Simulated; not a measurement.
# Rb4Ag2F8Ta2, PBE: a self-consistent calculation at fixed positions

Program: an electronic-structure code (development build), plane waves with its own PAW datasets. The cell is a known structure type with other elements put in, then strained and with its atoms displaced. It was generated, and needn't be a real material.

## Input

Lengths are in Å, energies in eV and positions fractional. Keys for the starting density, mixing and convergence are left out.

```yaml
crystal:
  lattice:
    - [-5.659773, 0.023284, -0.008834]
    - [2.847324, 0.099901, 11.044705]
    - [2.803368, 6.23163, 0.06878]
  atoms:
    - { symbol: Rb, position: [0.563259, 0.120617, 0.760659] }
    - { symbol: Rb, position: [0.230765, 0.397087, 0.779039] }
    - { symbol: Rb, position: [0.450321, 0.892391, 0.232077] }
    - { symbol: Rb, position: [0.771938, 0.606543, 0.218378] }
    - { symbol: Ag, position: [0.878655, 0.764128, 0.74906] }
    - { symbol: Ag, position: [0.087384, 0.231009, 0.221547] }
    - { symbol: F, position: [0.267346, 0.128869, 0.049399] }
    - { symbol: F, position: [0.863005, 0.133857, 0.471672] }
    - { symbol: F, position: [0.573991, 0.355948, 0.411353] }
    - { symbol: F, position: [0.769791, 0.356065, 0.047678] }
    - { symbol: F, position: [0.75672, 0.86587, 0.951617] }
    - { symbol: F, position: [0.136068, 0.870154, 0.517761] }
    - { symbol: F, position: [0.441146, 0.630536, 0.522582] }
    - { symbol: F, position: [0.209265, 0.634533, 0.963404] }
    - { symbol: Ta, position: [0.417964, 0.744714, 0.758917] }
    - { symbol: Ta, position: [0.630168, 0.251002, 0.252157] }
kpoints:
  mp_grid: { grid: [4, 2, 3], shift: [0.0, 0.0, 0.0] }
magnetization:
  spin_polarized: false
scf:
  occupations: { method: fermi_dirac }
  lower_state_search: "off"
hamiltonian:
  pseudopotentials: { kind: paw }
  xc: pbe
basis:
  ecutwfc: 420
```

## Result

- Free energy: -54581.9734 eV per cell, -3411.3733 eV per atom (its zero depends on the PAW datasets)
- Energy extrapolated to zero smearing: -54581.7072 eV per cell
- Valence electrons: 156
- k-points at the start of the run: 14
- Spin: not polarised

Electrons near each atom are the smooth valence density's integral over a sphere (radii in Å: Rb 1.40, Ag 1.40, F 0.96, Ta 1.40). The spheres may overlap, only waves up to 11 Å⁻¹ are summed, and the values aren't ionic charges.

| Atom | Electrons |
|---|---|
| Rb 1 | 7.45 |
| Rb 2 | 7.45 |
| Rb 3 | 7.44 |
| Rb 4 | 7.45 |
| Ag 5 | 18.08 |
| Ag 6 | 18.09 |
| F 7 | 6.66 |
| F 8 | 6.66 |
| F 9 | 6.74 |
| F 10 | 6.70 |
| F 11 | 6.67 |
| F 12 | 6.61 |
| F 13 | 6.63 |
| F 14 | 6.64 |
| Ta 15 | 10.95 |
| Ta 16 | 11.42 |

Long-wave Fourier components of the smooth valence density, as its integral over the cell times exp(-iG·r), in electrons:

| h k l | d, Å | Re | Im |
|---|---|---|---|
| 0 1 0 | 11.039 | 3.63 | -0.80 |
| 0 0 1 | 6.242 | 7.50 | -3.21 |
| 0 2 0 | 5.519 | -54.2 | -2.28 |
| 0 1 1 | 5.482 | -48.1 | -2.33 |
| 0 1 -1 | 5.387 | 45.0 | -2.58 |
| 1 0 0 | 5.041 | -1.06 | 6.11 |
| 1 -1 0 | 5.029 | 5.57 | 2.57 |
| 1 -1 -1 | 5.017 | 2.50 | -3.87 |
| 1 0 -1 | 4.992 | 2.77 | -0.55 |
| 1 1 0 | 4.242 | 3.53 | -1.93 |
| 1 -2 -1 | 4.236 | -7.66 | 1.32 |
| 1 -2 0 | 4.220 | -1.58 | -7.05 |
| 1 1 -1 | 4.191 | 6.16 | 5.74 |
| 0 2 1 | 4.177 | -5.99 | -0.11 |

This state isn't known to be the ground state.
